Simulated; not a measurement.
# Sc4Te6Si4, PBE: a self-consistent calculation at fixed positions

Program: an electronic-structure code (development build), plane waves with its own PAW datasets. The cell is a slab in vacuum. It was generated, and needn't be a real material.

## Input

Lengths are in Å, energies in eV and positions fractional. Keys for the starting density, mixing and convergence are left out.

```yaml
crystal:
  lattice:
    - [4.582546, 0.0, 0.0]
    - [-0.001257, -9.844745, 0.0]
    - [0.0, 0.0, 22.97741244]
  atoms:
    - { symbol: Sc, position: [0.058117, 0.162698, 0.47076887] }
    - { symbol: Sc, position: [0.040574, 0.850361, 0.54043958] }
    - { symbol: Sc, position: [0.989502, 0.32623, 0.63483487] }
    - { symbol: Sc, position: [0.007671, 0.697736, 0.4013078] }
    - { symbol: Te, position: [0.45753, 0.44517, 0.41092691] }
    - { symbol: Te, position: [0.474836, 0.577702, 0.60380594] }
    - { symbol: Te, position: [0.445067, 0.091517, 0.56417052] }
    - { symbol: Te, position: [0.512375, 0.937699, 0.44251516] }
    - { symbol: Te, position: [0.061431, 0.02475, 0.36516514] }
    - { symbol: Te, position: [0.016587, 0.524594, 0.51660818] }
    - { symbol: Si, position: [0.586894, 0.150986, 0.38709392] }
    - { symbol: Si, position: [0.51209, 0.810123, 0.62917843] }
    - { symbol: Si, position: [0.472535, 0.32741, 0.54801288] }
    - { symbol: Si, position: [0.592496, 0.678291, 0.48433483] }
kpoints:
  mp_grid: { grid: [4, 2, 1], shift: [0.0, 0.0, 0.0] }
magnetization:
  spin_polarized: false
scf:
  occupations: { method: fermi_dirac }
hamiltonian:
  pseudopotentials: { kind: paw }
  xc: pbe
basis:
  ecutwfc: 420
efield:
  axis: 3
  dipole_correction: true
```

## Result

- Free energy: -52960.2606 eV per cell, -3782.8758 eV per atom (its zero depends on the PAW datasets)
- Energy extrapolated to zero smearing: -52960.0432 eV per cell
- Valence electrons: 156
- k-points at the start of the run: 6
- Spin: not polarised

Electrons near each atom are the smooth valence density's integral over a sphere (radii in Å: Sc 1.40, Te 1.40, Si 1.40). The spheres may overlap, only waves up to 11 Å⁻¹ are summed, and the values aren't ionic charges.

| Atom | Electrons |
|---|---|
| Sc 1 | 9.49 |
| Sc 2 | 9.36 |
| Sc 3 | 9.28 |
| Sc 4 | 9.35 |
| Te 5 | 14.02 |
| Te 6 | 14.21 |
| Te 7 | 14.24 |
| Te 8 | 14.25 |
| Te 9 | 14.24 |
| Te 10 | 14.16 |
| Si 11 | 3.33 |
| Si 12 | 3.12 |
| Si 13 | 3.35 |
| Si 14 | 3.29 |

Long-wave Fourier components of the smooth valence density, as its integral over the cell times exp(-iG·r), in electrons:

| h k l | d, Å | Re | Im |
|---|---|---|---|
| 0 0 1 | 22.977 | -132 | -4.76 |
| 0 0 2 | 11.489 | 73.9 | 6.84 |
| 0 1 0 | 9.845 | 2.64 | 0.23 |
| 0 1 1 | 9.049 | -0.06 | -16.3 |
| 0 1 -1 | 9.049 | -3.37 | 13.3 |
| 0 0 3 | 7.659 | -12.4 | -5.13 |
| 0 1 2 | 7.476 | -2.32 | 22.9 |
| 0 1 -2 | 7.476 | 2.76 | -15.1 |
| 0 1 3 | 6.045 | 1.66 | -15.1 |
| 0 1 -3 | 6.045 | -2.60 | 5.68 |
| 0 0 4 | 5.744 | -26.0 | 0.62 |
| 0 1 4 | 4.962 | 2.37 | -1.02 |
| 0 1 -4 | 4.962 | 3.19 | 5.84 |
| 0 2 0 | 4.922 | 32.1 | -11.0 |

This state isn't known to be the ground state.
